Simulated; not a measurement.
# Ge4Ta2, r2SCAN: a self-consistent calculation at fixed positions

Program: an electronic-structure code (development build), plane waves with its own PAW datasets. The cell is a known structure type with other elements put in, at an estimated volume. It was generated, and needn't be a real material.

## Input

Lengths are in Å, energies in eV and positions fractional. Keys for the starting density, mixing and convergence are left out.

```yaml
crystal:
  lattice:
    - [0.0, 3.958279, 0.0]
    - [3.958279, 0.0, 0.0]
    - [1.97914, 1.97914, -6.663072]
  atoms:
    - { symbol: Ge, position: [0.41, 0.41, 0.18] }
    - { symbol: Ge, position: [0.16, 0.66, 0.68] }
    - { symbol: Ge, position: [0.34, 0.84, 0.32] }
    - { symbol: Ge, position: [0.59, 0.59, 0.82] }
    - { symbol: Ta, position: [0.0, 0.0, 0.0] }
    - { symbol: Ta, position: [0.75, 0.25, 0.5] }
kpoints:
  mp_grid: { grid: [5, 5, 3], shift: [0.5, 0.5, 0.0] }
magnetization:
  spin_polarized: false
scf:
  occupations: { method: fermi_dirac, width: 0.1419 }
  lower_state_search: "off"
hamiltonian:
  pseudopotentials: { kind: paw }
  xc: r2scan
basis:
  ecutwfc: 500
```

## Result

- Free energy: -37092.8367 eV per cell, -6182.1395 eV per atom (its zero depends on the PAW datasets)
- Energy extrapolated to zero smearing: -37092.6779 eV per cell
- Valence electrons: 82
- k-points at the start of the run: 24
- Spin: not polarised

Electrons near each atom are the smooth valence density's integral over a sphere (radii in Å: Ge 1.40, Ta 1.40). The spheres may overlap, only waves up to 11 Å⁻¹ are summed, and the values aren't ionic charges.

| Atom | Electrons |
|---|---|
| Ge 1 | 13.61 |
| Ge 2 | 13.61 |
| Ge 3 | 13.61 |
| Ge 4 | 13.61 |
| Ta 5 | 10.89 |
| Ta 6 | 10.89 |

Long-wave Fourier components of the smooth valence density, as its integral over the cell times exp(-iG·r), in electrons:

| h k l | d, Å | Re | Im |
|---|---|---|---|
| 0 1 0 | 3.794 | -10.2 | 10.2 |
| 1 0 0 | 3.794 | -10.2 | -10.2 |
| 0 1 1 | 3.794 | -10.2 | -10.2 |
| 1 0 1 | 3.794 | -10.2 | 10.2 |
| 0 0 2 | 3.332 | -11.6 | 0.00 |
| 0 1 2 | 2.955 | 8.80 | -8.80 |
| 0 1 -1 | 2.955 | 8.80 | 8.80 |
| 1 0 2 | 2.955 | 8.80 | 8.80 |
| 1 0 -1 | 2.955 | 8.80 | -8.80 |
| 1 1 0 | 2.580 | 25.6 | 0.00 |
| 1 1 2 | 2.580 | 25.6 | 0.00 |
| 1 -1 1 | 2.580 | 25.6 | 0.00 |
| 1 -1 -1 | 2.580 | 25.6 | 0.00 |
| 0 1 3 | 2.211 | 19.2 | 19.2 |

This state isn't known to be the ground state.
